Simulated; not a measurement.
# Cl8SbI3, PBE: a self-consistent calculation at fixed positions

Program: an electronic-structure code (development build), plane waves with its own PAW datasets. The cell matches entry 7222890 of the Crystallography Open Database, at 1.039 times its volume per atom.

## Input

Lengths are in Å, energies in eV and positions fractional. Keys for the starting density, mixing and convergence are left out.

```yaml
crystal:
  lattice:
    - [7.117933, 0.0, 0.0]
    - [1.045679, 7.064257, 0.0]
    - [0.976282, 0.080407, 7.760339]
  atoms:
    - { symbol: Cl, position: [0.50023, 0.24321, 0.91687] }
    - { symbol: Cl, position: [0.49977, 0.75679, 0.08313] }
    - { symbol: Cl, position: [0.83411, 0.22296, 0.49312] }
    - { symbol: Cl, position: [0.16589, 0.77704, 0.50688] }
    - { symbol: Cl, position: [0.71984, 0.70372, 0.43366] }
    - { symbol: Cl, position: [0.28016, 0.29628, 0.56634] }
    - { symbol: Sb, position: [0.0, 0.5, 0.5] }
    - { symbol: I, position: [0.0, 0.0, 0.0] }
    - { symbol: I, position: [0.65577, 0.2333, 0.16952] }
    - { symbol: I, position: [0.34423, 0.7667, 0.83048] }
    - { symbol: Cl, position: [0.10925, 0.46646, 0.20112] }
    - { symbol: Cl, position: [0.89075, 0.53354, 0.79888] }
kpoints:
  mp_grid: { grid: [3, 3, 3], shift: [0.5, 0.0, 0.5] }
magnetization:
  spin_polarized: false
scf:
  occupations: { method: fermi_dirac }
  lower_state_search: "off"
hamiltonian:
  pseudopotentials: { kind: paw }
  xc: pbe
basis:
  ecutwfc: 420
```

## Result

- Free energy: -37663.9549 eV per cell, -3138.6629 eV per atom (its zero depends on the PAW datasets)
- Energy extrapolated to zero smearing: -37663.9532 eV per cell
- Valence electrons: 122
- k-points at the start of the run: 14
- Spin: not polarised

Electrons near each atom are the smooth valence density's integral over a sphere (radii in Å: Cl 1.28, Sb 1.40, I 1.40). The spheres may overlap, only waves up to 11 Å⁻¹ are summed, and the values aren't ionic charges.

| Atom | Electrons |
|---|---|
| Cl 1 | 6.14 |
| Cl 2 | 6.14 |
| Cl 3 | 6.17 |
| Cl 4 | 6.17 |
| Cl 5 | 6.19 |
| Cl 6 | 6.19 |
| Sb 7 | 13.16 |
| I 8 | 14.96 |
| I 9 | 14.93 |
| I 10 | 14.93 |
| Cl 11 | 6.19 |
| Cl 12 | 6.19 |

Long-wave Fourier components of the smooth valence density, as the integral over the cell of the density times exp(-iG·r), in electrons:

| h k l | d, Å | Re | Im |
|---|---|---|---|
| 0 0 1 | 7.760 | 7.58 | 0.00 |
| 0 1 0 | 7.064 | -7.82 | 0.00 |
| 1 0 0 | 6.989 | 12.7 | 0.00 |
| 1 0 1 | 5.540 | 1.88 | 0.00 |
| 1 1 0 | 5.370 | 13.4 | 0.00 |
| 0 1 1 | 5.251 | 8.67 | 0.00 |
| 0 1 -1 | 5.197 | 42.2 | 0.00 |
| 1 0 -1 | 4.904 | -33.2 | 0.00 |
| 1 -1 0 | 4.645 | -25.7 | 0.00 |
| 1 1 1 | 4.642 | 41.9 | 0.00 |
| 1 1 -1 | 4.220 | 17.1 | 0.00 |
| 1 -1 1 | 4.123 | 10.5 | 0.00 |
| 0 0 2 | 3.880 | 22.0 | 0.00 |
| 1 -1 -1 | 3.861 | 7.29 | 0.00 |

This state isn't known to be the ground state.
